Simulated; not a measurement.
# La2F2Zn2P2, r2SCAN: a self-consistent calculation at fixed positions

Program: an electronic-structure code (development build), plane waves with its own PAW datasets. The cell is a known structure type with other elements put in, at an estimated volume. It was generated, and needn't be a real material.

## Input

Lengths are in Å, energies in eV and positions fractional. Keys for the starting density, mixing and convergence are left out.

```yaml
crystal:
  lattice:
    - [4.036762, 0.0, 0.0]
    - [0.0, 4.036762, 0.0]
    - [0.0, 0.0, 9.023055]
  atoms:
    - { symbol: La, position: [0.25, 0.25, 0.3424] }
    - { symbol: La, position: [0.75, 0.75, 0.6576] }
    - { symbol: F, position: [0.25, 0.75, 0.5] }
    - { symbol: F, position: [0.75, 0.25, 0.5] }
    - { symbol: Zn, position: [0.25, 0.75, 0.0] }
    - { symbol: Zn, position: [0.75, 0.25, 0.0] }
    - { symbol: P, position: [0.75, 0.75, 0.1642] }
    - { symbol: P, position: [0.25, 0.25, 0.8358] }
kpoints:
  mp_grid: { grid: [5, 5, 2], shift: [0.5, 0.5, 0.5] }
magnetization:
  spin_polarized: false
scf:
  occupations: { method: fermi_dirac, width: 0.0291 }
  lower_state_search: "off"
hamiltonian:
  pseudopotentials: { kind: paw }
  xc: r2scan
basis:
  ecutwfc: 500
```

## Result

- Free energy: -22327.6385 eV per cell, -2790.9548 eV per atom (its zero depends on the PAW datasets)
- Energy extrapolated to zero smearing: -22327.6221 eV per cell
- Valence electrons: 70
- k-points at the start of the run: 6
- Spin: not polarised

Electrons near each atom are the smooth valence density's integral over a sphere (radii in Å: La 1.40, F 0.96, Zn 1.40, P 1.39). The spheres may overlap, only waves up to 11 Å⁻¹ are summed, and the values aren't ionic charges.

| Atom | Electrons |
|---|---|
| La 1 | 8.21 |
| La 2 | 8.21 |
| F 3 | 6.79 |
| F 4 | 6.79 |
| Zn 5 | 11.31 |
| Zn 6 | 11.31 |
| P 7 | 4.60 |
| P 8 | 4.60 |

Long-wave Fourier components of the smooth valence density, as its integral over the cell times exp(-iG·r), in electrons:

| h k l | d, Å | Re | Im |
|---|---|---|---|
| 0 0 1 | 9.023 | 3.41 | 0.00 |
| 0 0 2 | 4.511 | 23.9 | 0.00 |
| 0 1 1 | 3.685 | -4.46 | 0.00 |
| 0 1 -1 | 3.685 | 4.46 | 0.00 |
| 1 0 1 | 3.685 | -4.46 | 0.00 |
| 1 0 -1 | 3.685 | 4.46 | 0.00 |
| 0 1 2 | 3.008 | 10.5 | 0.00 |
| 0 1 -2 | 3.008 | -10.5 | 0.00 |
| 1 0 2 | 3.008 | 10.5 | 0.00 |
| 1 0 -2 | 3.008 | -10.5 | 0.00 |
| 0 0 3 | 3.008 | 10.3 | 0.00 |
| 1 1 0 | 2.854 | 16.6 | 0.00 |
| 1 -1 0 | 2.854 | -16.6 | 0.00 |
| 1 1 1 | 2.721 | 7.82 | 0.00 |

This state isn't known to be the ground state.
